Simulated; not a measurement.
# MnCl2F2H4, r2SCAN: a self-consistent calculation at fixed positions

Program: an electronic-structure code (development build), plane waves with its own PAW datasets. The cell is a known structure type with other elements put in, then strained and with its atoms displaced. It was generated, and needn't be a real material.

## Input

Lengths are in Å, energies in eV and positions fractional. Keys for the starting density, mixing and convergence are left out.

```yaml
crystal:
  lattice:
    - [3.831856, 4.560808, -0.008461]
    - [3.743774, -4.486649, 0.003926]
    - [0.571137, 0.010705, -3.771456]
  atoms:
    - { symbol: Mn, position: [0.993897, 0.004219, 0.997084] }
    - { symbol: Cl, position: [0.241336, 0.234243, 0.437454] }
    - { symbol: Cl, position: [0.764838, 0.769117, 0.543686] }
    - { symbol: F, position: [0.247516, 0.759939, 0.995686] }
    - { symbol: F, position: [0.75199, 0.25117, 0.021946] }
    - { symbol: H, position: [0.405884, 0.797852, 0.867056] }
    - { symbol: H, position: [0.212078, 0.599608, 0.110497] }
    - { symbol: H, position: [0.600454, 0.20545, 0.122552] }
    - { symbol: H, position: [0.778193, 0.416037, 0.891022] }
kpoints:
  mp_grid: { grid: [3, 3, 5], shift: [0.5, 0.0, 0.0] }
magnetization:
  spin_polarized: false
scf:
  occupations: { method: fermi_dirac }
  lower_state_search: "off"
hamiltonian:
  pseudopotentials: { kind: paw }
  xc: r2scan
basis:
  ecutwfc: 500
```

## Result

- Free energy: -7747.4271 eV per cell, -860.8252 eV per atom (its zero depends on the PAW datasets)
- Energy extrapolated to zero smearing: -7747.3736 eV per cell
- Valence electrons: 47
- k-points at the start of the run: 23
- Spin: not polarised

Electrons near each atom are the smooth valence density's integral over a sphere (radii in Å: Mn 1.40, Cl 1.28, F 0.96, H 0.66). The spheres may overlap, only waves up to 11 Å⁻¹ are summed, and the values aren't ionic charges.

| Atom | Electrons |
|---|---|
| Mn 1 | 14.14 |
| Cl 2 | 6.19 |
| Cl 3 | 6.18 |
| F 4 | 6.92 |
| F 5 | 6.94 |
| H 6 | 0.90 |
| H 7 | 0.96 |
| H 8 | 1.11 |
| H 9 | 0.84 |

Long-wave Fourier components of the smooth valence density, as its integral over the cell times exp(-iG·r), in electrons:

| h k l | d, Å | Re | Im |
|---|---|---|---|
| 1 0 0 | 5.823 | 13.5 | 0.54 |
| 0 1 0 | 5.716 | 14.1 | -0.31 |
| 1 -1 0 | 4.523 | 8.80 | 0.22 |
| 0 0 1 | 3.771 | 16.4 | -0.91 |
| 1 1 0 | 3.744 | 15.1 | -0.02 |
| 1 0 1 | 3.352 | 8.35 | 0.44 |
| 0 1 1 | 3.325 | 6.23 | -0.19 |
| 1 0 -1 | 3.007 | 11.4 | 0.13 |
| 0 1 -1 | 2.996 | 13.1 | -0.51 |
| 2 0 0 | 2.911 | -7.35 | 0.97 |
| 1 -1 1 | 2.900 | -7.43 | 0.69 |
| 1 -1 -1 | 2.893 | -7.24 | -0.11 |
| 1 1 1 | 2.882 | 27.7 | -0.47 |
| 0 2 0 | 2.858 | -6.89 | 0.32 |

This state isn't known to be the ground state.
